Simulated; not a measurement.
# Lu4Si4Mn4, a composed functional: a self-consistent calculation at fixed positions

Program: an electronic-structure code (development build), plane waves with its own PAW datasets. The cell matches entry 1521203 of the Crystallography Open Database, at 0.988 times its volume per atom.

## Input

Lengths are in Å, energies in eV and positions fractional. Keys for the starting density, mixing and convergence are left out.

```yaml
crystal:
  lattice:
    - [6.79168, 0.0, 0.0]
    - [0.0, 3.945548, 0.0]
    - [0.0, 0.0, 7.806449]
  atoms:
    - { symbol: Lu, position: [0.02488, 0.25, 0.67835] }
    - { symbol: Lu, position: [0.47512, 0.75, 0.17835] }
    - { symbol: Lu, position: [0.52488, 0.25, 0.82165] }
    - { symbol: Lu, position: [0.97512, 0.75, 0.32165] }
    - { symbol: Si, position: [0.2742, 0.25, 0.3765] }
    - { symbol: Si, position: [0.2258, 0.75, 0.8765] }
    - { symbol: Si, position: [0.7742, 0.25, 0.1235] }
    - { symbol: Si, position: [0.7258, 0.75, 0.6235] }
    - { symbol: Mn, position: [0.1378, 0.25, 0.0572] }
    - { symbol: Mn, position: [0.3622, 0.75, 0.5572] }
    - { symbol: Mn, position: [0.6378, 0.25, 0.4428] }
    - { symbol: Mn, position: [0.8622, 0.75, 0.9428] }
kpoints:
  mp_grid: { grid: [3, 5, 3], shift: [0.0, 0.5, 0.0] }
magnetization:
  spin_polarized: false
scf:
  occupations: { method: fermi_dirac }
  lower_state_search: "off"
hamiltonian:
  pseudopotentials: { kind: paw }
  xc: { exchange: { b88: 0.1, rpbe: 0.9 }, correlation: lyp }
basis:
  ecutwfc: 420
```

## Result

- Free energy: -77122.4018 eV per cell, -6426.8668 eV per atom (its zero depends on the PAW datasets)
- Energy extrapolated to zero smearing: -77122.1152 eV per cell
- Valence electrons: 176
- k-points at the start of the run: 12
- Spin: not polarised

Electrons near each atom are the smooth valence density's integral over a sphere (radii in Å: Lu 1.40, Si 1.40, Mn 1.40). The spheres may overlap, only waves up to 11 Å⁻¹ are summed, and the values aren't ionic charges.

| Atom | Electrons |
|---|---|
| Lu 1 | 22.98 |
| Lu 2 | 22.98 |
| Lu 3 | 22.98 |
| Lu 4 | 22.98 |
| Si 5 | 3.60 |
| Si 6 | 3.60 |
| Si 7 | 3.60 |
| Si 8 | 3.60 |
| Mn 9 | 14.55 |
| Mn 10 | 14.55 |
| Mn 11 | 14.55 |
| Mn 12 | 14.55 |

Long-wave Fourier components of the smooth valence density, as its integral over the cell times exp(-iG·r), in electrons:

| h k l | d, Å | Re | Im |
|---|---|---|---|
| 1 0 1 | 5.124 | -4.06 | 0.00 |
| 1 0 -1 | 5.124 | -4.06 | 0.00 |
| 0 0 2 | 3.903 | -12.5 | 0.00 |
| 0 1 1 | 3.521 | 46.7 | 0.00 |
| 0 1 -1 | 3.521 | -46.7 | 0.00 |
| 2 0 0 | 3.396 | 56.9 | 0.00 |
| 1 0 2 | 3.384 | -25.4 | 0.00 |
| 1 0 -2 | 3.384 | 25.4 | 0.00 |
| 1 1 1 | 3.126 | -22.3 | 0.00 |
| 1 1 -1 | 3.126 | -22.3 | 0.00 |
| 1 -1 1 | 3.126 | 22.3 | 0.00 |
| 1 -1 -1 | 3.126 | 22.3 | 0.00 |
| 2 0 1 | 3.114 | 5.76 | 0.00 |
| 2 0 -1 | 3.114 | -5.76 | 0.00 |

This state isn't known to be the ground state.
